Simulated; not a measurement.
# Ag2O4Fe2, r2SCAN +U: a self-consistent calculation at fixed positions

Program: an electronic-structure code (development build), plane waves with its own PAW datasets. The cell matches entry 4331398 of the Crystallography Open Database, at 0.985 times its volume per atom.

## Input

Lengths are in Å, energies in eV and positions fractional. Keys for the starting density, mixing and convergence are left out.

```yaml
crystal:
  lattice:
    - [0.0, 1.745908, 12.33180484]
    - [-1.51200516, -0.87296395, 12.33180484]
    - [1.51200516, -0.87296395, 12.33180484]
  atoms:
    - { symbol: Ag, position: [0.0, 0.0, 0.0] }
    - { symbol: Ag, position: [0.5, 0.5, 0.5] }
    - { symbol: O, position: [0.0556, 0.0556, 0.0556] }
    - { symbol: O, position: [0.5556, 0.5556, 0.5556] }
    - { symbol: O, position: [0.4444, 0.4444, 0.4444] }
    - { symbol: O, position: [0.9444, 0.9444, 0.9444] }
    - { symbol: Fe, position: [0.25, 0.25, 0.25], spin: 4.0 }
    - { symbol: Fe, position: [0.75, 0.75, 0.75], spin: -4.0 }
kpoints:
  mp_grid: { grid: [7, 7, 7], shift: [0.0, 0.0, 0.0] }
magnetization:
  spin_polarized: true
scf:
  occupations: { method: fermi_dirac }
hamiltonian:
  pseudopotentials: { kind: paw }
  xc: r2scan
  hubbard:
    projectors: all-electron-ortho-atomic
    sites: [{ species: Fe, l: d, u: 3.07, j: 0.68 }]
basis:
  ecutwfc: 500
```

## Result

- Free energy: -26450.8679 eV per cell, -3306.3585 eV per atom (its zero depends on the PAW datasets)
- Energy extrapolated to zero smearing: -26450.8678 eV per cell
- Valence electrons: 94
- k-points at the start of the run: 44
- Spin: collinear
- Total spin moment of the cell: about 0.0 μB

Electrons near each atom are the smooth valence density's integral over a sphere (radii in Å: Ag 1.40, O 0.95, Fe 1.40). The spheres may overlap, only waves up to 11 Å⁻¹ are summed, and the values aren't ionic charges. The spin moments are the program's own, from other spheres that don't overlap.

| Atom | Electrons | Spin moment, μB |
|---|---|---|
| Ag 1 | 18.18 | 0.00 |
| Ag 2 | 18.18 | 0.00 |
| O 3 | 5.77 | -0.29 |
| O 4 | 5.77 | 0.29 |
| O 5 | 5.77 | -0.29 |
| O 6 | 5.77 | 0.29 |
| Fe 7 | 15.75 | 4.00 |
| Fe 8 | 15.75 | -4.00 |

Long-wave Fourier components of the smooth valence density, as its integral over the cell times exp(-iG·r), in electrons:

| h k l | d, Å | Re | Im |
|---|---|---|---|
| 2 2 2 | 6.166 | -5.99 | 0.00 |
| 4 4 4 | 3.083 | 39.4 | 0.00 |
| 0 1 1 | 2.593 | 14.4 | 0.00 |
| 1 0 1 | 2.593 | 14.4 | 0.00 |
| 1 1 0 | 2.593 | 14.4 | 0.00 |
| 2 1 1 | 2.520 | 44.5 | 0.00 |
| 1 1 2 | 2.520 | 44.5 | 0.00 |
| 1 2 1 | 2.520 | 44.5 | 0.00 |
| 2 3 3 | 2.279 | 24.9 | 0.00 |
| 3 2 3 | 2.279 | 24.9 | 0.00 |
| 3 3 2 | 2.279 | 24.9 | 0.00 |
| 4 3 3 | 2.138 | -11.8 | 0.00 |
| 3 3 4 | 2.138 | -11.8 | 0.00 |
| 3 4 3 | 2.138 | -11.8 | 0.00 |

This state isn't known to be the ground state.
